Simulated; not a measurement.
# Se4As4Ce4S, PBE: a self-consistent calculation at fixed positions

Program: an electronic-structure code (development build), plane waves with its own PAW datasets. The cell is a crystal's, with a point defect. It was generated, and needn't be a real material.

## Input

Lengths are in Å, energies in eV and positions fractional. Keys for the starting density, mixing and convergence are left out.

```yaml
crystal:
  lattice:
    - [4.183427, 0.028823, -0.012122]
    - [0.028826, 4.047859, -0.028999]
    - [-0.052999, -0.126773, 18.136168]
  atoms:
    - { symbol: Se, position: [0.257173, 0.748009, 0.185667] }
    - { symbol: Se, position: [0.255009, 0.769373, 0.686725] }
    - { symbol: Se, position: [0.746381, 0.252189, 0.815548] }
    - { symbol: Se, position: [0.741175, 0.262172, 0.312384] }
    - { symbol: As, position: [0.244685, 0.261877, 0.999375] }
    - { symbol: As, position: [0.261834, 0.241052, 0.499552] }
    - { symbol: As, position: [0.777505, 0.726702, 0.001082] }
    - { symbol: As, position: [0.735272, 0.765336, 0.5038] }
    - { symbol: Ce, position: [0.244692, 0.736602, 0.358868] }
    - { symbol: Ce, position: [0.270899, 0.756135, 0.859693] }
    - { symbol: Ce, position: [0.74323, 0.262151, 0.643313] }
    - { symbol: Ce, position: [0.737143, 0.24732, 0.137821] }
    - { symbol: S, position: [0.693359, 0.288055, 0.933663] }
kpoints:
  mp_grid: { grid: [4, 5, 1], shift: [0.5, 0.5, 0.0] }
magnetization:
  spin_polarized: false
scf:
  occupations: { method: fermi_dirac }
  lower_state_search: "off"
hamiltonian:
  pseudopotentials: { kind: paw }
  xc: pbe
basis:
  ecutwfc: 420
```

## Result

- Free energy: -68517.7125 eV per cell, -5270.5933 eV per atom (its zero depends on the PAW datasets)
- Energy extrapolated to zero smearing: -68517.2717 eV per cell
- Valence electrons: 178
- k-points at the start of the run: 10
- Spin: not polarised

Electrons near each atom are the smooth valence density's integral over a sphere (radii in Å: Se 1.40, As 1.40, Ce 1.40, S 1.32). The spheres may overlap, only waves up to 11 Å⁻¹ are summed, and the values aren't ionic charges.

| Atom | Electrons |
|---|---|
| Se 1 | 15.08 |
| Se 2 | 15.10 |
| Se 3 | 15.35 |
| Se 4 | 15.09 |
| As 5 | 14.21 |
| As 6 | 13.84 |
| As 7 | 14.25 |
| As 8 | 13.84 |
| Ce 9 | 9.25 |
| Ce 10 | 9.38 |
| Ce 11 | 9.28 |
| Ce 12 | 9.29 |
| S 13 | 5.94 |

Long-wave Fourier components of the smooth valence density, as its integral over the cell times exp(-iG·r), in electrons:

| h k l | d, Å | Re | Im |
|---|---|---|---|
| 0 0 1 | 18.135 | 6.07 | 2.76 |
| 0 0 2 | 9.067 | 10.0 | 3.35 |
| 0 0 3 | 6.045 | 1.64 | 5.17 |
| 0 0 4 | 4.534 | 19.2 | 2.93 |
| 1 0 0 | 4.183 | -4.49 | 3.30 |
| 1 0 -1 | 4.081 | 3.98 | 4.02 |
| 1 0 1 | 4.071 | 0.79 | 2.59 |
| 0 1 0 | 4.047 | -2.18 | -3.72 |
| 0 1 -1 | 3.962 | -5.87 | -5.66 |
| 0 1 1 | 3.938 | -3.34 | -1.35 |
| 1 0 -2 | 3.807 | 13.9 | 2.86 |
| 1 0 2 | 3.790 | -11.4 | 1.33 |
| 0 1 -2 | 3.715 | -15.8 | -0.12 |
| 0 1 2 | 3.677 | 13.3 | -4.71 |

This state isn't known to be the ground state.
